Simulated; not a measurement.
# Ti2Au2S2, r2SCAN: a self-consistent calculation at fixed positions

Program: an electronic-structure code (development build), plane waves with its own PAW datasets. The cell is a known structure type with other elements put in, at an estimated volume. It was generated, and needn't be a real material.

## Input

Lengths are in Å, energies in eV and positions fractional. Keys for the starting density, mixing and convergence are left out.

```yaml
crystal:
  lattice:
    - [2.778578, 3.459999, 0.0]
    - [2.778578, -3.459999, 0.0]
    - [0.0, 0.0, -5.747566]
  atoms:
    - { symbol: Ti, position: [0.373, 0.627, 0.75] }
    - { symbol: Ti, position: [0.627, 0.373, 0.25] }
    - { symbol: Au, position: [0.0, 0.0, 0.0] }
    - { symbol: Au, position: [0.0, 0.0, 0.5] }
    - { symbol: S, position: [0.792, 0.208, 0.75] }
    - { symbol: S, position: [0.208, 0.792, 0.25] }
kpoints:
  mp_grid: { grid: [4, 4, 3], shift: [0.0, 0.0, 0.5] }
magnetization:
  spin_polarized: false
scf:
  occupations: { method: fermi_dirac }
  lower_state_search: "off"
hamiltonian:
  pseudopotentials: { kind: paw }
  xc: r2scan
basis:
  ecutwfc: 500
```

## Result

- Free energy: -33143.8396 eV per cell, -5523.9733 eV per atom (its zero depends on the PAW datasets)
- Energy extrapolated to zero smearing: -33143.7395 eV per cell
- Valence electrons: 74
- k-points at the start of the run: 14
- Spin: not polarised

Electrons near each atom are the smooth valence density's integral over a sphere (radii in Å: Ti 1.40, Au 1.40, S 1.32). The spheres may overlap, only waves up to 11 Å⁻¹ are summed, and the values aren't ionic charges.

| Atom | Electrons |
|---|---|
| Ti 1 | 10.48 |
| Ti 2 | 10.48 |
| Au 3 | 18.68 |
| Au 4 | 18.68 |
| S 5 | 6.33 |
| S 6 | 6.33 |

Long-wave Fourier components of the smooth valence density, as its integral over the cell times exp(-iG·r), in electrons:

| h k l | d, Å | Re | Im |
|---|---|---|---|
| 1 0 0 | 4.333 | 19.0 | 0.00 |
| 0 1 0 | 4.333 | 19.0 | 0.00 |
| 1 -1 0 | 3.460 | 20.3 | 0.00 |
| 0 1 1 | 3.460 | -5.27 | 0.00 |
| 0 1 -1 | 3.460 | 5.27 | 0.00 |
| 1 0 1 | 3.460 | 5.27 | 0.00 |
| 1 0 -1 | 3.460 | -5.27 | 0.00 |
| 1 -1 1 | 2.964 | -16.6 | 0.00 |
| 1 -1 -1 | 2.964 | 16.6 | 0.00 |
| 0 0 2 | 2.874 | 3.81 | 0.00 |
| 1 1 0 | 2.779 | 39.9 | 0.00 |
| 1 0 2 | 2.395 | 25.7 | 0.00 |
| 1 0 -2 | 2.395 | 25.7 | 0.00 |
| 0 1 2 | 2.395 | 25.7 | 0.00 |

This state isn't known to be the ground state.
